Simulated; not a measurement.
# H10Hf2, a composed functional: a self-consistent calculation at fixed positions

Program: an electronic-structure code (development build), plane waves with its own PAW datasets. The cell is a slab in vacuum. It was generated, and needn't be a real material.

## Input

Lengths are in Å, energies in eV and positions fractional. Keys for the starting density, mixing and convergence are left out.

```yaml
crystal:
  lattice:
    - [4.913592, 0.0, 0.0]
    - [-0.19298, 8.970585, 0.0]
    - [0.0, 0.0, 9.695447]
  atoms:
    - { symbol: H, position: [0.703107, 0.742496, 0.037236] }
    - { symbol: H, position: [0.445761, 0.243974, 0.211209] }
    - { symbol: H, position: [0.730753, 0.545519, 0.194274] }
    - { symbol: H, position: [0.419347, 0.078205, 0.081501] }
    - { symbol: H, position: [0.472299, 0.415606, 0.071802] }
    - { symbol: H, position: [0.670913, 0.906169, 0.185523] }
    - { symbol: Hf, position: [0.485982, 0.718718, 0.219431] }
    - { symbol: Hf, position: [0.636243, 0.253227, 0.052463] }
    - { symbol: H, position: [0.257589, 0.857061, 0.110413] }
    - { symbol: H, position: [0.935668, 0.330881, 0.142208] }
    - { symbol: H, position: [0.926733, 0.127045, 0.152298] }
    - { symbol: H, position: [0.225538, 0.643533, 0.114982] }
kpoints:
  mp_grid: { grid: [4, 2, 1], shift: [0.5, 0.5, 0.0] }
magnetization:
  spin_polarized: false
scf:
  occupations: { method: fermi_dirac }
  lower_state_search: "off"
hamiltonian:
  pseudopotentials: { kind: paw }
  xc:
    exchange: { pbe: { weight: 1.0, kappa: 0.981, mu: 0.2082 } }
    correlation: pbe
basis:
  ecutwfc: 420
```

## Result

- Free energy: -31566.6616 eV per cell, -2630.5551 eV per atom (its zero depends on the PAW datasets)
- Energy extrapolated to zero smearing: -31566.6196 eV per cell
- Valence electrons: 62
- k-points at the start of the run: 4
- Spin: not polarised

Electrons near each atom are the smooth valence density's integral over a sphere (radii in Å: H 0.66, Hf 1.40). The spheres may overlap, only waves up to 11 Å⁻¹ are summed, and the values aren't ionic charges.

| Atom | Electrons |
|---|---|
| H 1 | 0.57 |
| H 2 | 0.67 |
| H 3 | 0.59 |
| H 4 | 0.61 |
| H 5 | 0.72 |
| H 6 | 0.60 |
| Hf 7 | 23.98 |
| Hf 8 | 24.16 |
| H 9 | 0.57 |
| H 10 | 0.62 |
| H 11 | 0.54 |
| H 12 | 0.68 |

Long-wave Fourier components of the smooth valence density, as its integral over the cell times exp(-iG·r), in electrons:

| h k l | d, Å | Re | Im |
|---|---|---|---|
| 0 0 1 | 9.695 | 34.8 | -39.3 |
| 0 1 0 | 8.971 | -5.11 | -0.57 |
| 0 1 1 | 6.585 | 12.6 | -12.3 |
| 0 1 -1 | 6.585 | -15.2 | -21.3 |
| 1 0 0 | 4.912 | -37.5 | 15.1 |
| 0 0 2 | 4.848 | -3.50 | -29.2 |
| 0 2 0 | 4.485 | -40.9 | -7.06 |
| 1 0 1 | 4.382 | -14.1 | 40.1 |
| 1 0 -1 | 4.382 | -22.4 | -11.4 |
| 1 -1 0 | 4.348 | -13.1 | 6.32 |
| 1 1 0 | 4.270 | 21.2 | -6.99 |
| 0 1 2 | 4.265 | -1.89 | -32.3 |
| 0 1 -2 | 4.265 | 8.52 | -35.7 |
| 0 2 1 | 4.071 | -30.5 | 24.6 |

This state isn't known to be the ground state.
